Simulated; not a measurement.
# K2Al2Pb8, r2SCAN: a self-consistent calculation at fixed positions

Program: an electronic-structure code (development build), plane waves with its own PAW datasets. The cell is a known structure type with other elements put in, then strained and with its atoms displaced. It was generated, and needn't be a real material.

## Input

Lengths are in Å, energies in eV and positions fractional. Keys for the starting density, mixing and convergence are left out.

```yaml
crystal:
  lattice:
    - [6.256113, -0.020451, 0.094545]
    - [-0.020451, 6.287104, 0.032318]
    - [0.115431, 0.039457, 7.583667]
  atoms:
    - { symbol: K, position: [0.004922, 0.504781, 0.502203] }
    - { symbol: K, position: [0.494999, 0.994638, 0.505907] }
    - { symbol: Al, position: [0.006824, 0.999649, 0.001148] }
    - { symbol: Al, position: [0.504325, 0.499738, 0.001826] }
    - { symbol: Pb, position: [0.000633, 0.003438, 0.281115] }
    - { symbol: Pb, position: [0.490799, 0.504142, 0.709453] }
    - { symbol: Pb, position: [0.003572, 0.005653, 0.715557] }
    - { symbol: Pb, position: [0.495662, 0.505999, 0.290631] }
    - { symbol: Pb, position: [0.295627, 0.78939, 0.003032] }
    - { symbol: Pb, position: [0.212053, 0.291631, 0.999173] }
    - { symbol: Pb, position: [0.709338, 0.208162, 0.999512] }
    - { symbol: Pb, position: [0.78886, 0.71199, 0.008978] }
kpoints:
  mp_grid: { grid: [3, 3, 3], shift: [0.0, 0.5, 0.5] }
magnetization:
  spin_polarized: false
scf:
  occupations: { method: fermi_dirac, width: 0.0373 }
  lower_state_search: "off"
hamiltonian:
  pseudopotentials: { kind: paw }
  xc: r2scan
basis:
  ecutwfc: 500
```

## Result

- Free energy: -99510.1009 eV per cell, -8292.5084 eV per atom (its zero depends on the PAW datasets)
- Energy extrapolated to zero smearing: -99510.0860 eV per cell
- Valence electrons: 136
- k-points at the start of the run: 14
- Spin: not polarised

Electrons near each atom are the smooth valence density's integral over a sphere (radii in Å: K 1.40, Al 1.40, Pb 1.40). The spheres may overlap, only waves up to 11 Å⁻¹ are summed, and the values aren't ionic charges.

| Atom | Electrons |
|---|---|
| K 1 | 7.87 |
| K 2 | 7.87 |
| Al 3 | 4.65 |
| Al 4 | 4.52 |
| Pb 5 | 12.42 |
| Pb 6 | 12.36 |
| Pb 7 | 12.39 |
| Pb 8 | 12.39 |
| Pb 9 | 12.59 |
| Pb 10 | 12.60 |
| Pb 11 | 12.56 |
| Pb 12 | 12.60 |

Long-wave Fourier components of the smooth valence density, as its integral over the cell times exp(-iG·r), in electrons:

| h k l | d, Å | Re | Im |
|---|---|---|---|
| 0 0 1 | 7.581 | 27.3 | -0.52 |
| 0 1 0 | 6.287 | 0.10 | 0.68 |
| 1 0 0 | 6.254 | -0.67 | -1.75 |
| 1 0 1 | 4.898 | 1.35 | 0.49 |
| 0 1 1 | 4.864 | 2.27 | -0.20 |
| 0 1 -1 | 4.814 | 0.02 | -0.60 |
| 1 0 -1 | 4.754 | -0.53 | 1.02 |
| 1 -1 0 | 4.449 | 28.6 | 2.38 |
| 1 1 0 | 4.419 | 28.2 | -0.61 |
| 1 1 1 | 3.866 | 3.24 | 0.16 |
| 1 -1 1 | 3.861 | 3.35 | -0.61 |
| 1 -1 -1 | 3.813 | 4.07 | 0.70 |
| 0 0 2 | 3.790 | 18.3 | -2.24 |
| 1 1 -1 | 3.771 | 3.47 | 0.23 |

This state isn't known to be the ground state.
